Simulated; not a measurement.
# N2F6H6B2, r2SCAN: a self-consistent calculation at fixed positions

Program: an electronic-structure code (development build), plane waves with its own PAW datasets. The cell is a known structure type with other elements put in, at an estimated volume. It was generated, and needn't be a real material.

## Input

Lengths are in Å, energies in eV and positions fractional. Keys for the starting density, mixing and convergence are left out.

```yaml
crystal:
  lattice:
    - [-5.164641, 0.0, 0.0]
    - [0.0, -5.164641, 0.0]
    - [0.0, 2.582321, 4.678145]
  atoms:
    - { symbol: "N", position: [0.769, 0.34, 0.18] }
    - { symbol: "N", position: [0.231, 0.84, 0.18] }
    - { symbol: F, position: [0.7237, 0.958, 0.416] }
    - { symbol: F, position: [0.2763, 0.458, 0.416] }
    - { symbol: F, position: [0.5, 0.4076, 0.8152] }
    - { symbol: F, position: [0.5, 0.9076, 0.8152] }
    - { symbol: H, position: [0.717293, 0.545503, 0.270156] }
    - { symbol: H, position: [0.282707, 0.724653, 0.270156] }
    - { symbol: H, position: [0.282707, 0.045503, 0.270156] }
    - { symbol: H, position: [0.717293, 0.224653, 0.270156] }
    - { symbol: B, position: [0.7495, 0.1532, 0.8064] }
    - { symbol: B, position: [0.2505, 0.6532, 0.8064] }
    - { symbol: H, position: [0.935, 0.367, 0.234] }
    - { symbol: H, position: [0.065, 0.867, 0.234] }
    - { symbol: F, position: [0.0, 0.3878, 0.7756] }
    - { symbol: F, position: [0.0, 0.8878, 0.7756] }
kpoints:
  mp_grid: { grid: [4, 4, 4], shift: [0.0, 0.0, 0.5] }
magnetization:
  spin_polarized: false
scf:
  occupations: { method: gaussian, width: 0.0228 }
  lower_state_search: "off"
hamiltonian:
  pseudopotentials: { kind: paw }
  xc: r2scan
basis:
  ecutwfc: 500
```

## Result

- Free energy: -6037.3257 eV per cell, -377.3329 eV per atom (its zero depends on the PAW datasets)
- Energy extrapolated to zero smearing: -6037.3257 eV per cell
- Valence electrons: 64
- k-points at the start of the run: 18
- Spin: not polarised

Electrons near each atom are the smooth valence density's integral over a sphere (radii in Å: N 1.02, F 0.96, H 0.66, B 1.15). The spheres may overlap, only waves up to 11 Å⁻¹ are summed, and the values aren't ionic charges.

| Atom | Electrons |
|---|---|
| N 1 | 5.77 |
| N 2 | 5.77 |
| F 3 | 6.69 |
| F 4 | 6.69 |
| F 5 | 6.72 |
| F 6 | 6.72 |
| H 7 | 1.05 |
| H 8 | 1.05 |
| H 9 | 1.05 |
| H 10 | 1.05 |
| B 11 | 2.43 |
| B 12 | 2.43 |
| H 13 | 1.24 |
| H 14 | 1.24 |
| F 15 | 6.71 |
| F 16 | 6.71 |

Long-wave Fourier components of the smooth valence density, as its integral over the cell times exp(-iG·r), in electrons:

| h k l | d, Å | Re | Im |
|---|---|---|---|
| 1 0 0 | 5.165 | -0.35 | 0.00 |
| 0 0 1 | 4.678 | 0.78 | 8.98 |
| 1 0 1 | 3.467 | -0.55 | 0.33 |
| 1 0 -1 | 3.467 | -0.55 | -0.33 |
| 1 1 0 | 3.402 | 6.45 | 7.03 |
| 1 -1 0 | 3.402 | -6.45 | 7.03 |
| 1 1 -1 | 3.402 | 6.45 | -7.03 |
| 1 -1 1 | 3.402 | -6.45 | -7.03 |
| 0 2 -1 | 2.582 | 2.16 | 0.00 |
| 2 0 0 | 2.582 | 2.12 | 0.00 |
| 1 1 1 | 2.372 | 4.79 | -11.9 |
| 1 1 -2 | 2.372 | 4.79 | 11.9 |
| 1 -1 2 | 2.372 | -4.79 | 11.9 |
| 1 -1 -1 | 2.372 | -4.79 | -11.9 |

This state isn't known to be the ground state.
